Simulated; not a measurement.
# B4Y2, r2SCAN: a self-consistent calculation at fixed positions

Program: an electronic-structure code (development build), plane waves with its own PAW datasets. The cell is a known structure type with other elements put in, at an estimated volume. It was generated, and needn't be a real material.

## Input

Lengths are in Å, energies in eV and positions fractional. Keys for the starting density, mixing and convergence are left out.

```yaml
crystal:
  lattice:
    - [0.0, 3.604567, 0.0]
    - [3.604567, 0.0, 0.0]
    - [1.802284, 1.802284, -5.939541]
  atoms:
    - { symbol: B, position: [0.4167, 0.4167, 0.1666] }
    - { symbol: B, position: [0.1667, 0.6667, 0.6666] }
    - { symbol: B, position: [0.3333, 0.8333, 0.3334] }
    - { symbol: B, position: [0.5833, 0.5833, 0.8334] }
    - { symbol: "Y", position: [0.0, 0.0, 0.0] }
    - { symbol: "Y", position: [0.75, 0.25, 0.5] }
kpoints:
  mp_grid: { grid: [5, 5, 3], shift: [0.5, 0.5, 0.0] }
magnetization:
  spin_polarized: false
scf:
  occupations: { method: fermi_dirac, width: 0.1087 }
  lower_state_search: "off"
hamiltonian:
  pseudopotentials: { kind: paw }
  xc: r2scan
basis:
  ecutwfc: 500
```

## Result

- Free energy: -8348.3630 eV per cell, -1391.3938 eV per atom (its zero depends on the PAW datasets)
- Energy extrapolated to zero smearing: -8348.3326 eV per cell
- Valence electrons: 34
- k-points at the start of the run: 24
- Spin: not polarised

Electrons near each atom are the smooth valence density's integral over a sphere (radii in Å: B 1.15, Y 1.40). The spheres may overlap, only waves up to 11 Å⁻¹ are summed, and the values aren't ionic charges.

| Atom | Electrons |
|---|---|
| B 1 | 2.76 |
| B 2 | 2.76 |
| B 3 | 2.76 |
| B 4 | 2.76 |
| Y 5 | 9.05 |
| Y 6 | 9.05 |

Long-wave Fourier components of the smooth valence density, as the integral over the cell of the density times exp(-iG·r), in electrons:

| h k l | d, Å | Re | Im |
|---|---|---|---|
| 0 1 0 | 3.449 | 3.24 | -3.24 |
| 1 0 0 | 3.449 | 3.24 | 3.24 |
| 0 1 1 | 3.449 | 3.24 | 3.24 |
| 1 0 1 | 3.449 | 3.24 | -3.24 |
| 0 0 2 | 2.970 | 7.59 | 0.00 |
| 0 1 2 | 2.666 | 4.48 | -4.48 |
| 0 1 -1 | 2.666 | 4.47 | 4.47 |
| 1 0 2 | 2.666 | 4.48 | 4.48 |
| 1 0 -1 | 2.666 | 4.47 | -4.47 |
| 1 1 0 | 2.342 | 9.19 | 0.00 |
| 1 1 2 | 2.342 | 9.20 | 0.00 |
| 1 -1 1 | 2.342 | 9.20 | 0.00 |
| 1 -1 -1 | 2.342 | 9.20 | 0.00 |
| 0 1 3 | 1.984 | 3.53 | 3.53 |

This state isn't known to be the ground state.
